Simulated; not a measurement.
# O6Os2Rb2, a composed functional: a self-consistent calculation at fixed positions

Program: an electronic-structure code (development build), plane waves with its own PAW datasets. The cell is a known structure type with other elements put in, at an estimated volume. It was generated, and needn't be a real material.

## Input

Lengths are in Å, energies in eV and positions fractional. Keys for the starting density, mixing and convergence are left out.

```yaml
crystal:
  lattice:
    - [2.937629, 5.088119, 0.0]
    - [-2.937629, 5.088119, 0.0]
    - [0.0, 0.0, 4.945833]
  atoms:
    - { symbol: O, position: [0.2964, 0.8518, 0.5] }
    - { symbol: O, position: [0.8518, 0.8518, 0.5] }
    - { symbol: O, position: [0.8518, 0.2964, 0.5] }
    - { symbol: Os, position: [0.0, 0.0, 0.25594] }
    - { symbol: Os, position: [0.0, 0.0, 0.74406] }
    - { symbol: Rb, position: [0.3333, 0.3334, 0.5] }
    - { symbol: Rb, position: [0.6667, 0.6666, 0.0] }
    - { symbol: O, position: [0.7036, 0.1482, 0.0] }
    - { symbol: O, position: [0.1482, 0.1482, 0.0] }
    - { symbol: O, position: [0.1482, 0.7036, 0.0] }
kpoints:
  mp_grid: { grid: [4, 4, 4], shift: [0.0, 0.0, 0.0] }
magnetization:
  spin_polarized: false
scf:
  occupations: { method: fermi_dirac }
  lower_state_search: "off"
hamiltonian:
  pseudopotentials: { kind: paw }
  xc: { exchange: r2scan, correlation: pbesol }
basis:
  ecutwfc: 500
```

## Result

- Free energy: -32807.8647 eV per cell, -3280.7865 eV per atom (its zero depends on the PAW datasets)
- Energy extrapolated to zero smearing: -32807.7877 eV per cell
- Valence electrons: 86
- k-points at the start of the run: 21
- Spin: not polarised

Electrons near each atom are the smooth valence density's integral over a sphere (radii in Å: O 0.95, Os 1.40, Rb 1.40). The spheres may overlap, only waves up to 11 Å⁻¹ are summed, and the values aren't ionic charges.

| Atom | Electrons |
|---|---|
| O 1 | 5.79 |
| O 2 | 5.79 |
| O 3 | 5.79 |
| Os 4 | 16.01 |
| Os 5 | 16.01 |
| Rb 6 | 7.50 |
| Rb 7 | 7.50 |
| O 8 | 5.75 |
| O 9 | 5.75 |
| O 10 | 5.75 |

Long-wave Fourier components of the smooth valence density, as its integral over the cell times exp(-iG·r), in electrons:

| h k l | d, Å | Re | Im |
|---|---|---|---|
| 0 1 0 | 5.088 | 28.6 | 0.00 |
| 1 1 0 | 5.088 | 28.6 | 0.00 |
| 1 0 0 | 5.088 | 28.6 | 0.00 |
| 0 0 1 | 4.946 | -0.92 | 0.00 |
| 0 1 1 | 3.546 | -0.79 | 2.31 |
| 0 1 -1 | 3.546 | -0.79 | 2.31 |
| 1 1 1 | 3.546 | -0.79 | -2.32 |
| 1 1 -1 | 3.546 | -0.79 | -2.32 |
| 1 0 1 | 3.546 | -0.79 | 2.32 |
| 1 0 -1 | 3.546 | -0.79 | 2.32 |
| 1 2 0 | 2.938 | 17.8 | 0.00 |
| 1 -1 0 | 2.938 | 17.8 | 0.00 |
| 2 1 0 | 2.938 | 17.8 | 0.00 |
| 0 2 0 | 2.544 | 0.46 | 0.00 |

This state isn't known to be the ground state.
